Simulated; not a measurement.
# NTi2I2, PBE with spin-orbit coupling: a self-consistent calculation at fixed positions

Program: an electronic-structure code (development build), plane waves with its own PAW datasets. The cell is a crystal's, with a point defect. It was generated, and needn't be a real material.

## Input

Lengths are in Å, energies in eV and positions fractional. Keys for the starting density, mixing and convergence are left out.

```yaml
crystal:
  lattice:
    - [3.862597, -0.01557, 0.005668]
    - [-0.013887, 3.547561, 0.019035]
    - [0.01288, 0.048496, 9.067509]
  atoms:
    - { symbol: "N", position: [0.976878, 0.981232, 0.95359] }
    - { symbol: Ti, position: [0.014938, 0.504618, 0.084956] }
    - { symbol: Ti, position: [0.500945, 0.018092, 0.91692] }
    - { symbol: I, position: [0.998339, 0.012071, 0.31266] }
    - { symbol: I, position: [0.541983, 0.503385, 0.691088] }
kpoints:
  mp_grid: { grid: [5, 5, 2], shift: [0.0, 0.0, 0.0] }
magnetization:
  noncollinear: true
  spin_orbit: true
scf:
  occupations: { method: fermi_dirac, width: 0.0995 }
hamiltonian:
  pseudopotentials: { kind: paw_fr }
  xc: pbe
basis:
  ecutwfc: 420
```

## Result

- Free energy: -20419.0952 eV per cell, -4083.8190 eV per atom (its zero depends on the PAW datasets)
- Energy extrapolated to zero smearing: -20419.0314 eV per cell
- Valence electrons: 63
- k-points at the start of the run: 26
- Spin: spinor wavefunctions, with every site's spin moment under 0.01 μB

Electrons near each atom are the smooth valence density's integral over a sphere (radii in Å: N 1.02, Ti 1.40, I 1.40). The spheres may overlap, only waves up to 11 Å⁻¹ are summed, and the values aren't ionic charges.

| Atom | Electrons |
|---|---|
| N 1 | 4.95 |
| Ti 2 | 10.92 |
| Ti 3 | 11.31 |
| I 4 | 15.18 |
| I 5 | 15.16 |

Long-wave Fourier components of the smooth valence density, as its integral over the cell times exp(-iG·r), in electrons:

| h k l | d, Å | Re | Im |
|---|---|---|---|
| 0 0 1 | 9.067 | 12.1 | 1.44 |
| 0 0 2 | 4.534 | -6.33 | 2.72 |
| 1 0 0 | 3.862 | 4.31 | 3.13 |
| 1 0 1 | 3.557 | -0.15 | -29.3 |
| 1 0 -1 | 3.550 | 6.36 | 26.9 |
| 0 1 0 | 3.547 | 3.70 | -0.86 |
| 0 1 1 | 3.316 | 2.68 | -11.4 |
| 0 1 -1 | 3.292 | 3.79 | 11.5 |
| 0 0 3 | 3.022 | 20.7 | 2.01 |
| 1 0 2 | 2.944 | 3.38 | 1.00 |
| 1 0 -2 | 2.936 | 1.86 | -4.78 |
| 0 1 2 | 2.808 | 4.33 | 27.3 |
| 0 1 -2 | 2.779 | 1.76 | -26.2 |
| 1 -1 0 | 2.623 | 7.79 | -1.55 |

This state isn't known to be the ground state.
